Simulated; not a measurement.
# Ba2Co4As4O16, LDA: a self-consistent calculation at fixed positions

Program: an electronic-structure code (development build), plane waves with its own PAW datasets. The cell is a slab in vacuum. It was generated, and needn't be a real material.

## Input

Lengths are in Å, energies in eV and positions fractional. Keys for the starting density, mixing and convergence are left out.

```yaml
crystal:
  lattice:
    - [9.971878, 0.0, 0.0]
    - [-0.054968, -5.156661, 0.0]
    - [0.0, 0.0, 23.9172408]
  atoms:
    - { symbol: Ba, position: [0.142688, 0.324683, 0.44188054] }
    - { symbol: Ba, position: [0.387182, 0.81301, 0.58905958] }
    - { symbol: Co, position: [0.73259, 0.825468, 0.49615209] }
    - { symbol: Co, position: [0.971, 0.344189, 0.64460784] }
    - { symbol: Co, position: [0.556582, 0.799562, 0.40524868] }
    - { symbol: Co, position: [0.795015, 0.310163, 0.54283466] }
    - { symbol: As, position: [0.490643, 0.290165, 0.48823578] }
    - { symbol: As, position: [0.732984, 0.836914, 0.63727722] }
    - { symbol: As, position: [0.801302, 0.319118, 0.40012899] }
    - { symbol: As, position: [0.039322, 0.804712, 0.5555153] }
    - { symbol: O, position: [0.119752, 0.817696, 0.38029883] }
    - { symbol: O, position: [0.349845, 0.342941, 0.53133222] }
    - { symbol: O, position: [0.939748, 0.32512, 0.35539217] }
    - { symbol: O, position: [0.181631, 0.822689, 0.5065286] }
    - { symbol: O, position: [0.548334, 0.968923, 0.4809332] }
    - { symbol: O, position: [0.766015, 0.518244, 0.62709392] }
    - { symbol: O, position: [0.383866, 0.997827, 0.37542766] }
    - { symbol: O, position: [0.626336, 0.487884, 0.52636256] }
    - { symbol: O, position: [0.449738, 0.494103, 0.42988712] }
    - { symbol: O, position: [0.697166, 0.96835, 0.5774344] }
    - { symbol: O, position: [0.747361, 0.6222, 0.41788158] }
    - { symbol: O, position: [0.994663, 0.17116, 0.56327021] }
    - { symbol: O, position: [0.680699, 0.123312, 0.36997157] }
    - { symbol: O, position: [0.915544, 0.645339, 0.5204867] }
    - { symbol: O, position: [0.841533, 0.162728, 0.46771385] }
    - { symbol: O, position: [0.069599, 0.639536, 0.61871239] }
kpoints:
  mp_grid: { grid: [2, 4, 1], shift: [0.5, 0.5, 0.0] }
magnetization:
  spin_polarized: false
scf:
  occupations: { method: fermi_dirac }
  lower_state_search: "off"
hamiltonian:
  pseudopotentials: { kind: paw }
  xc: lda
efield:
  axis: 3
  dipole_correction: true
  amplitude: 0.159
basis:
  ecutwfc: 420
```

## Result

- Free energy: -59763.5805 eV per cell, -2298.5992 eV per atom (its zero depends on the PAW datasets)
- Energy extrapolated to zero smearing: -59762.9831 eV per cell
- Valence electrons: 244
- k-points at the start of the run: 4
- Spin: not polarised

Electrons near each atom are the smooth valence density's integral over a sphere (radii in Å: Ba 1.40, Co 1.39, As 1.40, O 0.95). The spheres may overlap, only waves up to 11 Å⁻¹ are summed, and the values aren't ionic charges.

| Atom | Electrons |
|---|---|
| Ba 1 | 7.26 |
| Ba 2 | 7.26 |
| Co 3 | 16.51 |
| Co 4 | 16.26 |
| Co 5 | 16.37 |
| Co 6 | 16.58 |
| As 7 | 15.47 |
| As 8 | 15.48 |
| As 9 | 15.96 |
| As 10 | 15.54 |
| O 11 | 5.17 |
| O 12 | 5.61 |
| O 13 | 5.52 |
| O 14 | 5.53 |
| O 15 | 5.66 |
| O 16 | 5.64 |
| O 17 | 5.19 |
| O 18 | 5.58 |
| O 19 | 5.58 |
| O 20 | 5.79 |
| O 21 | 5.67 |
| O 22 | 5.49 |
| O 23 | 5.59 |
| O 24 | 5.70 |
| O 25 | 5.60 |
| O 26 | 5.65 |

Long-wave Fourier components of the smooth valence density, as its integral over the cell times exp(-iG·r), in electrons:

| h k l | d, Å | Re | Im |
|---|---|---|---|
| 0 0 1 | 23.917 | -207 | 7.68 |
| 0 0 2 | 11.959 | 118 | -8.37 |
| 1 0 0 | 9.971 | 9.89 | 68.0 |
| 1 0 1 | 9.204 | -9.09 | -32.3 |
| 1 0 -1 | 9.204 | 2.83 | -80.2 |
| 0 0 3 | 7.972 | -26.4 | 2.56 |
| 1 0 2 | 7.658 | -5.31 | -8.04 |
| 1 0 -2 | 7.658 | -17.4 | 65.2 |
| 1 0 3 | 6.227 | 21.3 | 32.4 |
| 1 0 -3 | 6.227 | 21.1 | -36.0 |
| 0 0 4 | 5.979 | -25.0 | 1.67 |
| 0 1 0 | 5.157 | -2.94 | 2.18 |
| 1 0 4 | 5.128 | -25.1 | -32.0 |
| 1 0 -4 | 5.128 | -11.7 | 11.8 |

This state isn't known to be the ground state.
